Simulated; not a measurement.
# BaNd2NiO5, PBE: a self-consistent calculation at fixed positions

Program: an electronic-structure code (development build), plane waves with its own PAW datasets. The cell is strained, with displaced atoms. It was generated, and needn't be a real material.

## Input

Lengths are in Å, energies in eV and positions fractional. Keys for the starting density, mixing and convergence are left out.

```yaml
crystal:
  lattice:
    - [-0.054625, 5.961169, -0.033675]
    - [3.814637, -0.03526, 0.009718]
    - [1.865224, 2.996019, -5.835692]
  atoms:
    - { symbol: Ba, position: [0.003275, 0.996469, 0.99325] }
    - { symbol: Nd, position: [0.696383, 0.206738, 0.601951] }
    - { symbol: Nd, position: [0.296379, 0.789775, 0.407677] }
    - { symbol: Ni, position: [0.500679, 0.484479, 0.004103] }
    - { symbol: O, position: [0.108269, 0.346227, 0.292697] }
    - { symbol: O, position: [0.602141, 0.360433, 0.289199] }
    - { symbol: O, position: [0.88363, 0.653172, 0.711401] }
    - { symbol: O, position: [0.397523, 0.63566, 0.718026] }
    - { symbol: O, position: [0.509918, 0.011896, 0.994322] }
kpoints:
  mp_grid: { grid: [4, 5, 3], shift: [0.0, 0.0, 0.0] }
magnetization:
  spin_polarized: false
scf:
  occupations: { method: fermi_dirac }
  lower_state_search: "off"
hamiltonian:
  pseudopotentials: { kind: paw }
  xc: pbe
basis:
  ecutwfc: 420
```

## Result

- Free energy: -29295.8787 eV per cell, -3255.0976 eV per atom (its zero depends on the PAW datasets)
- Energy extrapolated to zero smearing: -29295.3146 eV per cell
- Valence electrons: 86
- k-points at the start of the run: 31
- Spin: not polarised

Electrons near each atom are the smooth valence density's integral over a sphere (radii in Å: Ba 1.40, Nd 1.40, Ni 1.38, O 0.95). The spheres may overlap, only waves up to 11 Å⁻¹ are summed, and the values aren't ionic charges.

| Atom | Electrons |
|---|---|
| Ba 1 | 7.36 |
| Nd 2 | 11.65 |
| Nd 3 | 11.61 |
| Ni 4 | 17.99 |
| O 5 | 5.61 |
| O 6 | 5.61 |
| O 7 | 5.62 |
| O 8 | 5.62 |
| O 9 | 5.74 |

Long-wave Fourier components of the smooth valence density, as its integral over the cell times exp(-iG·r), in electrons:

| h k l | d, Å | Re | Im |
|---|---|---|---|
| 0 0 1 | 5.823 | 5.86 | 0.72 |
| 1 0 1 | 5.330 | -21.8 | 0.53 |
| 1 0 0 | 5.282 | -22.0 | 0.34 |
| 0 1 0 | 3.630 | -13.1 | -1.75 |
| 0 1 1 | 3.619 | -12.1 | -0.91 |
| 1 0 2 | 3.270 | -2.24 | 0.37 |
| 1 -1 0 | 3.240 | 0.21 | -1.80 |
| 1 0 -1 | 3.236 | -3.04 | 0.59 |
| 1 1 1 | 3.186 | -1.24 | 1.54 |
| 2 0 1 | 2.980 | 16.3 | -0.82 |
| 0 0 2 | 2.912 | 9.61 | 0.20 |
| 1 -1 1 | 2.844 | 21.9 | -1.71 |
| 1 -1 -1 | 2.819 | 21.2 | -0.97 |
| 1 1 2 | 2.797 | 21.4 | 1.11 |

This state isn't known to be the ground state.
